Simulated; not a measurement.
# Y2Cl2, PBE: a self-consistent calculation at fixed positions

Program: an electronic-structure code (development build), plane waves with its own PAW datasets. The cell is a known structure type with other elements put in, then strained and with its atoms displaced. It was generated, and needn't be a real material.

## Input

Lengths are in Å, energies in eV and positions fractional. Keys for the starting density, mixing and convergence are left out.

```yaml
crystal:
  lattice:
    - [3.618323, -0.001991, -0.002865]
    - [-1.810886, 3.132429, 0.003739]
    - [-1.817389, 1.051919, 9.664142]
  atoms:
    - { symbol: "Y", position: [0.180603, 0.770745, 0.62882] }
    - { symbol: "Y", position: [0.785949, 0.232433, 0.370309] }
    - { symbol: Cl, position: [0.372292, 0.602167, 0.1742] }
    - { symbol: Cl, position: [0.627044, 0.359545, 0.828816] }
kpoints:
  mp_grid: { grid: [6, 6, 2], shift: [0.5, 0.5, 0.0] }
magnetization:
  spin_polarized: false
scf:
  occupations: { method: fermi_dirac }
  lower_state_search: "off"
hamiltonian:
  pseudopotentials: { kind: paw }
  xc: pbe
basis:
  ecutwfc: 420
```

## Result

- Free energy: -9861.8573 eV per cell, -2465.4643 eV per atom (its zero depends on the PAW datasets)
- Energy extrapolated to zero smearing: -9861.7830 eV per cell
- Valence electrons: 36
- k-points at the start of the run: 36
- Spin: not polarised

Electrons near each atom are the smooth valence density's integral over a sphere (radii in Å: Y 1.40, Cl 1.28). The spheres may overlap, only waves up to 11 Å⁻¹ are summed, and the values aren't ionic charges.

| Atom | Electrons |
|---|---|
| Y 1 | 8.89 |
| Y 2 | 8.90 |
| Cl 3 | 6.22 |
| Cl 4 | 6.21 |

Long-wave Fourier components of the smooth valence density, as its integral over the cell times exp(-iG·r), in electrons:

| h k l | d, Å | Re | Im |
|---|---|---|---|
| 0 0 1 | 9.662 | -7.66 | -0.09 |
| 0 0 2 | 4.831 | -6.68 | 0.12 |
| 0 0 3 | 3.221 | 0.82 | 0.29 |
| 1 -1 -1 | 3.117 | -3.24 | 1.08 |
| 1 0 0 | 3.113 | -1.65 | 0.36 |
| 0 1 0 | 3.113 | -4.00 | -0.66 |
| 1 -1 0 | 3.062 | -9.41 | -1.12 |
| 0 1 1 | 3.062 | -6.56 | 0.29 |
| 1 0 -1 | 3.061 | -7.35 | -0.97 |
| 1 -1 -2 | 2.879 | -0.59 | 1.09 |
| 1 0 1 | 2.874 | -1.71 | 0.55 |
| 0 1 -1 | 2.873 | 0.16 | -0.90 |
| 0 1 2 | 2.757 | 15.3 | 0.58 |
| 1 0 -2 | 2.756 | 14.7 | 0.98 |

This state isn't known to be the ground state.
